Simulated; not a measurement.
# Cl8SbI3Br, r2SCAN: a self-consistent calculation at fixed positions

Program: an electronic-structure code (development build), plane waves with its own PAW datasets. The cell is a crystal's, with a point defect. It was generated, and needn't be a real material.

## Input

Lengths are in Å, energies in eV and positions fractional. Keys for the starting density, mixing and convergence are left out.

```yaml
crystal:
  lattice:
    - [7.311513, -0.150212, 0.104046]
    - [0.991044, 7.017072, 0.019469]
    - [1.079398, 0.110782, 7.439448]
  atoms:
    - { symbol: Cl, position: [0.715106, 0.712892, 0.439287] }
    - { symbol: Cl, position: [0.289766, 0.311262, 0.541306] }
    - { symbol: Cl, position: [0.836412, 0.17947, 0.508999] }
    - { symbol: Cl, position: [0.163851, 0.766069, 0.497189] }
    - { symbol: Cl, position: [0.488037, 0.249381, 0.923971] }
    - { symbol: Cl, position: [0.492568, 0.751105, 0.089264] }
    - { symbol: Sb, position: [0.020835, 0.491265, 0.506793] }
    - { symbol: I, position: [0.667102, 0.211934, 0.192009] }
    - { symbol: I, position: [0.324481, 0.763729, 0.838244] }
    - { symbol: I, position: [0.010076, 0.018058, 0.026369] }
    - { symbol: Cl, position: [0.106161, 0.462053, 0.203152] }
    - { symbol: Cl, position: [0.900558, 0.538755, 0.808174] }
    - { symbol: Br, position: [0.222299, 0.068153, 0.339633] }
kpoints:
  mp_grid: { grid: [3, 3, 3], shift: [0.5, 0.0, 0.5] }
magnetization:
  spin_polarized: false
scf:
  occupations: { method: fermi_dirac }
  lower_state_search: "off"
hamiltonian:
  pseudopotentials: { kind: paw }
  xc: r2scan
total_charge: 2
basis:
  ecutwfc: 500
```

## Result

- Free energy: -40553.4911 eV per cell, -3119.4993 eV per atom (its zero depends on the PAW datasets)
- Energy extrapolated to zero smearing: -40553.3565 eV per cell
- Valence electrons: 127
- k-points at the start of the run: 14
- Spin: not polarised

Electrons near each atom are the smooth valence density's integral over a sphere (radii in Å: Cl 1.28, Sb 1.40, I 1.40, Br 1.40). The spheres may overlap, only waves up to 11 Å⁻¹ are summed, and the values aren't ionic charges.

| Atom | Electrons |
|---|---|
| Cl 1 | 6.04 |
| Cl 2 | 6.21 |
| Cl 3 | 6.06 |
| Cl 4 | 6.25 |
| Cl 5 | 6.01 |
| Cl 6 | 6.05 |
| Sb 7 | 13.21 |
| I 8 | 14.76 |
| I 9 | 14.82 |
| I 10 | 14.83 |
| Cl 11 | 6.21 |
| Cl 12 | 6.16 |
| Br 13 | 5.85 |

Long-wave Fourier components of the smooth valence density, as its integral over the cell times exp(-iG·r), in electrons:

| h k l | d, Å | Re | Im |
|---|---|---|---|
| 0 0 1 | 7.423 | 2.75 | -9.30 |
| 1 0 0 | 7.175 | 15.8 | -9.43 |
| 0 1 0 | 7.035 | -0.33 | -3.48 |
| 1 0 1 | 5.609 | -0.54 | -0.11 |
| 1 1 0 | 5.340 | 12.7 | -1.37 |
| 0 1 1 | 5.155 | 2.16 | -6.55 |
| 0 1 -1 | 5.059 | 40.5 | 10.1 |
| 1 0 -1 | 4.803 | -27.4 | 1.27 |
| 1 -1 0 | 4.757 | -23.4 | 2.16 |
| 1 1 1 | 4.627 | 36.3 | -3.85 |
| 1 -1 1 | 4.178 | 8.04 | -4.23 |
| 1 1 -1 | 4.092 | 20.3 | -2.88 |
| 1 -1 -1 | 3.852 | 5.37 | 2.95 |
| 0 0 2 | 3.712 | 18.7 | 2.15 |

This state isn't known to be the ground state.
